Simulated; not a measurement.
# Cl11GaCs4Na2Tb2, a composed functional: a self-consistent calculation at fixed positions

Program: an electronic-structure code (development build), plane waves with its own PAW datasets. The cell is a crystal's, with a point defect. It was generated, and needn't be a real material.

## Input

Lengths are in Å, energies in eV and positions fractional. Keys for the starting density, mixing and convergence are left out.

```yaml
crystal:
  lattice:
    - [-5.17486, 10.225062, 5.109235]
    - [4.997496, -0.193731, 5.319333]
    - [5.057711, 5.18093, -0.253946]
  atoms:
    - { symbol: Cl, position: [0.375854, 0.603992, 0.25662], spin: 0.0 }
    - { symbol: Cl, position: [0.875206, 0.12172, 0.235769], spin: 0.0 }
    - { symbol: Cl, position: [0.131877, 0.880824, 0.224342], spin: 0.0 }
    - { symbol: Ga, position: [0.620294, 0.350498, 0.255857], spin: 0.0 }
    - { symbol: Cl, position: [0.13178, 0.868002, 0.773212], spin: 0.0 }
    - { symbol: Cl, position: [0.623702, 0.353497, 0.783157], spin: 0.0 }
    - { symbol: Cl, position: [0.370289, 0.615102, 0.761835], spin: 0.0 }
    - { symbol: Cl, position: [0.862192, 0.105208, 0.773076], spin: 0.0 }
    - { symbol: Cl, position: [0.119017, 0.361657, 0.7548], spin: 0.0 }
    - { symbol: Cl, position: [0.624255, 0.863921, 0.731004], spin: 0.0 }
    - { symbol: Cl, position: [0.359252, 0.110119, 0.259796], spin: 0.0 }
    - { symbol: Cl, position: [0.875051, 0.623466, 0.263445], spin: 0.0 }
    - { symbol: Cs, position: [0.114756, 0.38144, 0.259261], spin: 0.0 }
    - { symbol: Cs, position: [0.619008, 0.869297, 0.269549], spin: 0.0 }
    - { symbol: Cs, position: [0.370392, 0.122884, 0.760187], spin: 0.0 }
    - { symbol: Cs, position: [0.867737, 0.622527, 0.761014], spin: 0.0 }
    - { symbol: Na, position: [0.248693, 0.745351, 0.506217], spin: 0.0 }
    - { symbol: Na, position: [0.740463, 0.246696, 0.495128], spin: 0.0 }
    - { symbol: Tb, position: [0.001025, 0.994228, 0.998902], spin: 6.0 }
    - { symbol: Tb, position: [0.499602, 0.469424, 0.035032], spin: 6.0 }
kpoints:
  mp_grid: { grid: [2, 3, 3], shift: [0.5, 0.5, 0.5] }
magnetization:
  spin_polarized: true
scf:
  occupations: { method: fermi_dirac }
hamiltonian:
  pseudopotentials: { kind: paw }
  xc: { exchange: { slater: 0.26, rpw86: 0.74 }, correlation: lda }
total_charge: -1
basis:
  ecutwfc: 420
```

## Result

- Free energy: -61726.4064 eV per cell, -3086.3203 eV per atom (its zero depends on the PAW datasets)
- Energy extrapolated to zero smearing: -61726.2188 eV per cell
- Valence electrons: 183
- k-points at the start of the run: 9
- Spin: collinear
- Total spin moment of the cell: about 10.2 μB

Electrons near each atom are the smooth valence density's integral over a sphere (radii in Å: Cl 1.28, Ga 1.40, Cs 1.40, Na 1.40, Tb 1.40). The spheres may overlap, only waves up to 11 Å⁻¹ are summed, and the values aren't ionic charges. The spin moments are the program's own, from other spheres that don't overlap.

| Atom | Electrons | Spin moment, μB |
|---|---|---|
| Cl 1 | 6.35 | -0.01 |
| Cl 2 | 6.34 | 0.00 |
| Cl 3 | 6.32 | 0.00 |
| Ga 4 | 12.12 | -0.23 |
| Cl 5 | 6.35 | 0.00 |
| Cl 6 | 6.32 | -0.01 |
| Cl 7 | 6.28 | -0.01 |
| Cl 8 | 6.30 | 0.00 |
| Cl 9 | 6.29 | 0.00 |
| Cl 10 | 6.27 | -0.01 |
| Cl 11 | 6.29 | -0.01 |
| Cl 12 | 6.28 | -0.01 |
| Cs 13 | 6.69 | 0.00 |
| Cs 14 | 6.70 | -0.01 |
| Cs 15 | 6.70 | -0.01 |
| Cs 16 | 6.69 | -0.01 |
| Na 17 | 8.43 | 0.00 |
| Na 18 | 8.46 | -0.02 |
| Tb 19 | 17.00 | 5.53 |
| Tb 20 | 17.07 | 5.47 |

Long-wave Fourier components of the smooth valence density, as its integral over the cell times exp(-iG·r), in electrons:

| h k l | d, Å | Re | Im |
|---|---|---|---|
| 1 0 0 | 11.909 | -5.02 | 3.54 |
| 0 1 0 | 6.507 | -2.04 | -7.86 |
| 1 0 1 | 6.381 | 7.04 | 6.43 |
| 0 0 1 | 6.197 | 18.7 | -9.28 |
| 1 -1 0 | 6.105 | 15.0 | -9.60 |
| 0 1 1 | 6.068 | -4.81 | 3.72 |
| 2 0 0 | 5.955 | 14.5 | -7.09 |
| 1 1 1 | 5.820 | 22.0 | -6.29 |
| 1 1 0 | 5.383 | 50.9 | 5.92 |
| 2 0 1 | 5.186 | 38.9 | -4.35 |
| 1 -1 -1 | 5.070 | 51.2 | -3.87 |
| 1 0 -1 | 4.902 | -0.94 | -7.98 |
| 2 -1 0 | 4.760 | 3.82 | 5.38 |
| 2 1 1 | 4.663 | 4.84 | 6.98 |

This state isn't known to be the ground state. An open f shell has many self-consistent states, and a run often ends in a higher one.
